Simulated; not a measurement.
# Au2P2Na4, PBE: a self-consistent calculation at fixed positions

Program: an electronic-structure code (development build), plane waves with its own PAW datasets. The cell is a known structure type with other elements put in, at an estimated volume. It was generated, and needn't be a real material.

## Input

Lengths are in Å, energies in eV and positions fractional. Keys for the starting density, mixing and convergence are left out.

```yaml
crystal:
  lattice:
    - [4.430358, 3.347552, 0.0]
    - [4.430358, -3.347552, 0.0]
    - [0.0, 0.0, -5.584234]
  atoms:
    - { symbol: Au, position: [0.5, 0.5, 0.0] }
    - { symbol: Au, position: [0.5, 0.5, 0.5] }
    - { symbol: P, position: [0.25211, 0.74789, 0.75] }
    - { symbol: P, position: [0.74789, 0.25211, 0.25] }
    - { symbol: Na, position: [0.68271, 0.97299, 0.75] }
    - { symbol: Na, position: [0.31729, 0.02701, 0.25] }
    - { symbol: Na, position: [0.97299, 0.68271, 0.25] }
    - { symbol: Na, position: [0.02701, 0.31729, 0.75] }
kpoints:
  mp_grid: { grid: [4, 4, 3], shift: [0.0, 0.0, 0.0] }
magnetization:
  spin_polarized: false
scf:
  occupations: { method: fermi_dirac }
  lower_state_search: "off"
hamiltonian:
  pseudopotentials: { kind: paw }
  xc: pbe
basis:
  ecutwfc: 420
```

## Result

- Free energy: -33757.8615 eV per cell, -4219.7327 eV per atom (its zero depends on the PAW datasets)
- Energy extrapolated to zero smearing: -33757.8531 eV per cell
- Valence electrons: 84
- k-points at the start of the run: 14
- Spin: not polarised

Electrons near each atom are the smooth valence density's integral over a sphere (radii in Å: Au 1.40, P 1.39, Na 1.40). The spheres may overlap, only waves up to 11 Å⁻¹ are summed, and the values aren't ionic charges.

| Atom | Electrons |
|---|---|
| Au 1 | 18.35 |
| Au 2 | 18.35 |
| P 3 | 5.19 |
| P 4 | 5.19 |
| Na 5 | 8.28 |
| Na 6 | 8.28 |
| Na 7 | 8.28 |
| Na 8 | 8.28 |

Long-wave Fourier components of the smooth valence density, as its integral over the cell times exp(-iG·r), in electrons:

| h k l | d, Å | Re | Im |
|---|---|---|---|
| 0 1 0 | 5.342 | -23.2 | 0.00 |
| 1 0 0 | 5.342 | -23.2 | 0.00 |
| 1 1 0 | 4.430 | 19.7 | 0.00 |
| 0 1 1 | 3.860 | 5.18 | 0.00 |
| 0 1 -1 | 3.860 | -5.18 | 0.00 |
| 1 0 1 | 3.860 | -5.18 | 0.00 |
| 1 0 -1 | 3.860 | 5.18 | 0.00 |
| 1 -1 0 | 3.348 | 14.0 | 0.00 |
| 1 -1 1 | 2.871 | -25.2 | 0.00 |
| 1 -1 -1 | 2.871 | 25.2 | 0.00 |
| 0 0 2 | 2.792 | -6.99 | 0.00 |
| 1 2 0 | 2.702 | -36.5 | 0.00 |
| 2 1 0 | 2.702 | -36.5 | 0.00 |
| 0 2 0 | 2.671 | 21.8 | 0.00 |

This state isn't known to be the ground state.
